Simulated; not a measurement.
# B2W4, r2SCAN: a self-consistent calculation at fixed positions

Program: an electronic-structure code (development build), plane waves with its own PAW datasets. The cell is strained, with displaced atoms. It was generated, and needn't be a real material.

## Input

Lengths are in Å, energies in eV and positions fractional. Keys for the starting density, mixing and convergence are left out.

```yaml
crystal:
  lattice:
    - [-2.792797, 2.827039, 2.495068]
    - [2.715572, -2.833022, 2.411451]
    - [2.794474, 2.834699, -2.50209]
  atoms:
    - { symbol: B, position: [0.345829, 0.282433, 0.005519] }
    - { symbol: B, position: [0.739054, 0.734921, 0.951378] }
    - { symbol: W, position: [0.601041, 0.080753, 0.803864] }
    - { symbol: W, position: [0.171566, 0.330409, 0.496297] }
    - { symbol: W, position: [0.261495, 0.768754, 0.171154] }
    - { symbol: W, position: [0.795213, 0.640532, 0.498652] }
kpoints:
  mp_grid: { grid: [5, 5, 5], shift: [0.5, 0.5, 0.0] }
magnetization:
  spin_polarized: false
scf:
  occupations: { method: fermi_dirac }
  lower_state_search: "off"
hamiltonian:
  pseudopotentials: { kind: paw }
  xc: r2scan
basis:
  ecutwfc: 500
```

## Result

- Free energy: -41901.3745 eV per cell, -6983.5624 eV per atom (its zero depends on the PAW datasets)
- Energy extrapolated to zero smearing: -41901.3189 eV per cell
- Valence electrons: 62
- k-points at the start of the run: 63
- Spin: not polarised

Electrons near each atom are the smooth valence density's integral over a sphere (radii in Å: B 1.15, W 1.40). The spheres may overlap, only waves up to 11 Å⁻¹ are summed, and the values aren't ionic charges.

| Atom | Electrons |
|---|---|
| B 1 | 3.19 |
| B 2 | 3.17 |
| W 3 | 12.93 |
| W 4 | 12.71 |
| W 5 | 12.70 |
| W 6 | 12.84 |

Long-wave Fourier components of the smooth valence density, as its integral over the cell times exp(-iG·r), in electrons:

| h k l | d, Å | Re | Im |
|---|---|---|---|
| 0 0 1 | 3.949 | -7.64 | 0.83 |
| 1 -1 0 | 3.947 | -4.78 | 0.11 |
| 1 0 -1 | 3.723 | 3.07 | 3.47 |
| 0 1 -1 | 3.712 | 1.44 | -3.01 |
| 1 0 0 | 3.703 | -2.33 | -2.62 |
| 0 1 0 | 3.606 | -1.67 | 3.63 |
| 1 -1 1 | 2.831 | -11.8 | -0.66 |
| 1 -1 -1 | 2.754 | -9.36 | -0.30 |
| 1 1 -1 | 2.452 | 16.7 | 11.2 |
| 0 1 -2 | 2.256 | -14.4 | -3.47 |
| 2 -1 0 | 2.251 | 12.3 | 3.02 |
| 1 0 -2 | 2.238 | 12.4 | 2.79 |
| 2 -1 -1 | 2.236 | -15.8 | -2.63 |
| 1 -2 1 | 2.228 | 13.8 | -2.47 |

This state isn't known to be the ground state.
